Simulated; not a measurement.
# BePd, PBE with spin-orbit coupling: a self-consistent calculation at fixed positions

Program: an electronic-structure code (development build), plane waves with its own PAW datasets. The cell matches entry 9008808 of the Crystallography Open Database, at 1.031 times its volume per atom.

## Input

Lengths are in Å, energies in eV and positions fractional. Keys for the starting density, mixing and convergence are left out.

```yaml
crystal:
  lattice:
    - [2.841927, 0.0, 0.0]
    - [0.0, 2.841927, 0.0]
    - [0.0, 0.0, 2.841927]
  atoms:
    - { symbol: Be, position: [0.0, 0.0, 0.0] }
    - { symbol: Pd, position: [0.5, 0.5, 0.5] }
kpoints:
  mp_grid: { grid: [6, 6, 6], shift: [0.0, 0.0, 0.0] }
magnetization:
  noncollinear: true
  spin_orbit: true
scf:
  occupations: { method: fermi_dirac, width: 0.1443 }
hamiltonian:
  pseudopotentials: { kind: paw_fr }
  xc: pbe
basis:
  ecutwfc: 420
```

## Result

- Free energy: -7068.8349 eV per cell, -3534.4174 eV per atom (its zero depends on the PAW datasets)
- Energy extrapolated to zero smearing: -7068.8060 eV per cell
- Valence electrons: 20
- k-points at the start of the run: 20
- Spin: spinor wavefunctions, with every site's spin moment under 0.01 μB

Electrons near each atom are the smooth valence density's integral over a sphere (radii in Å: Be 1.31, Pd 1.40). The spheres may overlap, only waves up to 11 Å⁻¹ are summed, and the values aren't ionic charges.

| Atom | Electrons |
|---|---|
| Be 1 | 2.10 |
| Pd 2 | 17.54 |

Long-wave Fourier components of the smooth valence density, as its integral over the cell times exp(-iG·r), in electrons:

| h k l | d, Å | Re | Im |
|---|---|---|---|
| 0 0 1 | 2.842 | -10.6 | 0.00 |
| 0 1 0 | 2.842 | -10.6 | 0.00 |
| 1 0 0 | 2.842 | -10.6 | 0.00 |
| 0 1 1 | 2.010 | 7.43 | 0.00 |
| 0 1 -1 | 2.010 | 7.43 | 0.00 |
| 1 0 1 | 2.010 | 7.43 | 0.00 |
| 1 0 -1 | 2.010 | 7.43 | 0.00 |
| 1 1 0 | 2.010 | 7.43 | 0.00 |
| 1 -1 0 | 2.010 | 7.43 | 0.00 |
| 1 1 1 | 1.641 | -5.24 | 0.00 |
| 1 1 -1 | 1.641 | -5.24 | 0.00 |
| 1 -1 1 | 1.641 | -5.24 | 0.00 |
| 1 -1 -1 | 1.641 | -5.24 | 0.00 |
| 0 0 2 | 1.421 | 3.59 | 0.00 |

This state isn't known to be the ground state.
